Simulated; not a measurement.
# Fe, a composed functional: a self-consistent calculation at fixed positions

Program: an electronic-structure code (development build), plane waves with its own PAW datasets. The system is an isolated atom, molecule or cluster in a periodic box.

## Input

Lengths are in Å, energies in eV and positions fractional. Keys for the starting density, mixing and convergence are left out.

```yaml
crystal:
  lattice:
    - [7.960649, 0.0, 0.0]
    - [0.0, 8.142499, 0.0]
    - [0.0, 0.0, 8.210155]
  atoms:
    - { symbol: Fe, position: [0.5, 0.5, 0.5], spin: 4.0 }
kpoints:
  mp_grid: { grid: [1, 1, 1], shift: [0.0, 0.0, 0.0] }
magnetization:
  spin_polarized: true
scf:
  occupations: { method: gaussian, width: 0.0455 }
hamiltonian:
  pseudopotentials: { kind: paw }
  xc: { exchange: r2scan, correlation: pbesol }
basis:
  ecutwfc: 500
```

## Result

- Free energy: -4485.2062 eV per cell, -4485.2062 eV per atom (its zero depends on the PAW datasets)
- Energy extrapolated to zero smearing: -4485.2062 eV per cell
- Valence electrons: 16
- k-points at the start of the run: 1
- Spin: collinear
- Total spin moment of the cell: about 4.0 μB

Electrons near each atom are the smooth valence density's integral over a sphere (radii in Å: Fe 1.40). The spheres may overlap, only waves up to 11 Å⁻¹ are summed, and the values aren't ionic charges. The spin moments are the program's own, from other spheres that don't overlap.

| Atom | Electrons | Spin moment, μB |
|---|---|---|
| Fe 1 | 14.69 | 4.00 |

Long-wave Fourier components of the smooth valence density, as its integral over the cell times exp(-iG·r), in electrons:

| h k l | d, Å | Re | Im |
|---|---|---|---|
| 0 0 1 | 8.210 | -15.2 | 0.00 |
| 0 1 0 | 8.143 | -15.0 | 0.00 |
| 1 0 0 | 7.961 | -15.0 | 0.00 |
| 0 1 1 | 5.781 | 14.3 | 0.00 |
| 0 1 -1 | 5.781 | 14.3 | 0.00 |
| 1 0 1 | 5.715 | 14.3 | 0.00 |
| 1 0 -1 | 5.715 | 14.3 | 0.00 |
| 1 1 0 | 5.692 | 14.1 | 0.00 |
| 1 -1 0 | 5.692 | 14.1 | 0.00 |
| 1 1 1 | 4.678 | -13.5 | 0.00 |
| 1 1 -1 | 4.678 | -13.5 | 0.00 |
| 1 -1 1 | 4.678 | -13.5 | 0.00 |
| 1 -1 -1 | 4.678 | -13.5 | 0.00 |
| 0 0 2 | 4.105 | 13.3 | 0.00 |

This state isn't known to be the ground state.
